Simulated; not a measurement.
# SBeO4, a composed functional: a self-consistent calculation at fixed positions

Program: an electronic-structure code (development build), plane waves with its own PAW datasets. The cell is strained, with displaced atoms. It was generated, and needn't be a real material.

## Input

Lengths are in Å, energies in eV and positions fractional. Keys for the starting density, mixing and convergence are left out.

```yaml
crystal:
  lattice:
    - [-0.000326, 4.398975, -0.095983]
    - [4.499639, -0.000326, 0.08774]
    - [2.182239, 2.273075, -3.483273]
  atoms:
    - { symbol: S, position: [0.995729, 0.999871, 0.027015] }
    - { symbol: Be, position: [0.786463, 0.259383, 0.477366] }
    - { symbol: O, position: [0.37637, 8.8e-05, 0.748779] }
    - { symbol: O, position: [0.990152, 0.122216, 0.237419] }
    - { symbol: O, position: [0.85806, 0.282644, 0.771082] }
    - { symbol: O, position: [0.738386, 0.638979, 0.24824] }
kpoints:
  mp_grid: { grid: [5, 5, 5], shift: [0.0, 0.0, 0.0] }
magnetization:
  spin_polarized: false
scf:
  occupations: { method: fermi_dirac }
  lower_state_search: "off"
hamiltonian:
  pseudopotentials: { kind: paw }
  xc: { exchange: r2scan, correlation: pbe }
basis:
  ecutwfc: 500
```

## Result

- Free energy: -3273.2841 eV per cell, -545.5474 eV per atom (its zero depends on the PAW datasets)
- Energy extrapolated to zero smearing: -3273.2841 eV per cell
- Valence electrons: 32
- k-points at the start of the run: 63
- Spin: not polarised

Electrons near each atom are the smooth valence density's integral over a sphere (radii in Å: S 1.32, Be 1.31, O 0.95). The spheres may overlap, only waves up to 11 Å⁻¹ are summed, and the values aren't ionic charges.

| Atom | Electrons |
|---|---|
| S 1 | 9.84 |
| Be 2 | 5.32 |
| O 3 | 5.99 |
| O 4 | 6.35 |
| O 5 | 5.84 |
| O 6 | 5.98 |

Long-wave Fourier components of the smooth valence density, as the integral over the cell of the density times exp(-iG·r), in electrons:

| h k l | d, Å | Re | Im |
|---|---|---|---|
| 0 1 0 | 3.844 | 7.43 | -5.37 |
| 1 0 1 | 3.789 | 8.74 | -5.56 |
| 0 1 1 | 3.710 | 8.21 | 2.97 |
| 1 0 0 | 3.645 | 7.18 | 6.41 |
| 0 0 1 | 3.475 | 3.12 | -0.48 |
| 1 1 1 | 3.145 | 3.05 | -1.56 |
| 1 -1 0 | 3.142 | 1.24 | -0.27 |
| 1 -1 1 | 2.401 | 2.94 | -11.5 |
| 1 1 2 | 2.336 | 1.87 | 10.1 |
| 1 1 0 | 2.328 | 1.34 | -10.4 |
| 1 -1 -1 | 2.266 | -0.37 | 11.6 |
| 0 2 1 | 2.248 | -7.54 | 0.49 |
| 2 0 1 | 2.198 | -5.36 | -0.48 |
| 0 1 -1 | 2.093 | -2.39 | -2.59 |

This state isn't known to be the ground state.
